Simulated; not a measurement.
# P2Cu3K3, a composed functional +U: a self-consistent calculation at fixed positions

Program: an electronic-structure code (development build), plane waves with its own PAW datasets. The cell matches entry 7221376 of the Crystallography Open Database, at 1.030 times its volume per atom.

## Input

Lengths are in Å, energies in eV and positions fractional. Keys for the starting density, mixing and convergence are left out.

```yaml
crystal:
  lattice:
    - [2.88788722, 1.66732068, 6.70810763]
    - [-2.88788722, 1.66732068, 6.70810763]
    - [0.0, -3.33464136, 6.70810763]
  atoms:
    - { symbol: P, position: [0.7434, 0.7434, 0.7434] }
    - { symbol: P, position: [0.2566, 0.2566, 0.2566] }
    - { symbol: Cu, position: [0.5, 0.5, 0.0] }
    - { symbol: Cu, position: [0.0, 0.5, 0.5] }
    - { symbol: Cu, position: [0.5, 0.0, 0.5] }
    - { symbol: K, position: [0.5, 0.5, 0.5] }
    - { symbol: K, position: [0.0925, 0.0925, 0.0925] }
    - { symbol: K, position: [0.9075, 0.9075, 0.9075] }
kpoints:
  mp_grid: { grid: [4, 4, 4], shift: [0.0, 0.0, 0.0] }
magnetization:
  spin_polarized: false
scf:
  occupations: { method: tetrahedron }
  lower_state_search: "off"
hamiltonian:
  pseudopotentials: { kind: paw }
  xc: { exchange: r2scan, correlation: pbe }
  hubbard:
    projectors: all-electron-ortho-atomic
    sites: [{ species: Cu, l: d, u_eff: 3.38 }]
basis:
  ecutwfc: 500
```

## Result

- Free energy: -26040.2847 eV per cell, -3255.0356 eV per atom (its zero depends on the PAW datasets)
- Valence electrons: 94
- k-points at the start of the run: 13
- Spin: not polarised

Electrons near each atom are the smooth valence density's integral over a sphere (radii in Å: P 1.39, Cu 1.40, K 1.40). The spheres may overlap, only waves up to 11 Å⁻¹ are summed, and the values aren't ionic charges.

| Atom | Electrons |
|---|---|
| P 1 | 4.63 |
| P 2 | 4.63 |
| Cu 3 | 18.58 |
| Cu 4 | 18.58 |
| Cu 5 | 18.58 |
| K 6 | 7.83 |
| K 7 | 7.84 |
| K 8 | 7.84 |

Eigenvalues of the Hubbard occupation matrices (for one spin):

- Cu 3 3d: 0.94 0.99 0.99 1.00 1.00
- Cu 4 3d: 0.94 0.99 0.99 1.00 1.00
- Cu 5 3d: 0.94 0.99 0.99 1.00 1.00

Long-wave Fourier components of the smooth valence density, as its integral over the cell times exp(-iG·r), in electrons:

| h k l | d, Å | Re | Im |
|---|---|---|---|
| 1 1 1 | 6.708 | 44.5 | 0.00 |
| 0 0 1 | 4.854 | -12.6 | 0.00 |
| 0 1 0 | 4.854 | -12.6 | 0.00 |
| 1 0 0 | 4.854 | -12.6 | 0.00 |
| 0 1 1 | 4.479 | -11.6 | 0.00 |
| 1 0 1 | 4.479 | -11.6 | 0.00 |
| 1 1 0 | 4.479 | -11.6 | 0.00 |
| 1 1 2 | 3.547 | -12.8 | 0.00 |
| 1 2 1 | 3.547 | -12.8 | 0.00 |
| 2 1 1 | 3.547 | -12.8 | 0.00 |
| 2 2 2 | 3.354 | 36.4 | 0.00 |
| 1 2 2 | 3.136 | -31.0 | 0.00 |
| 2 1 2 | 3.136 | -31.0 | 0.00 |
| 2 2 1 | 3.136 | -31.0 | 0.00 |

This state isn't known to be the ground state.
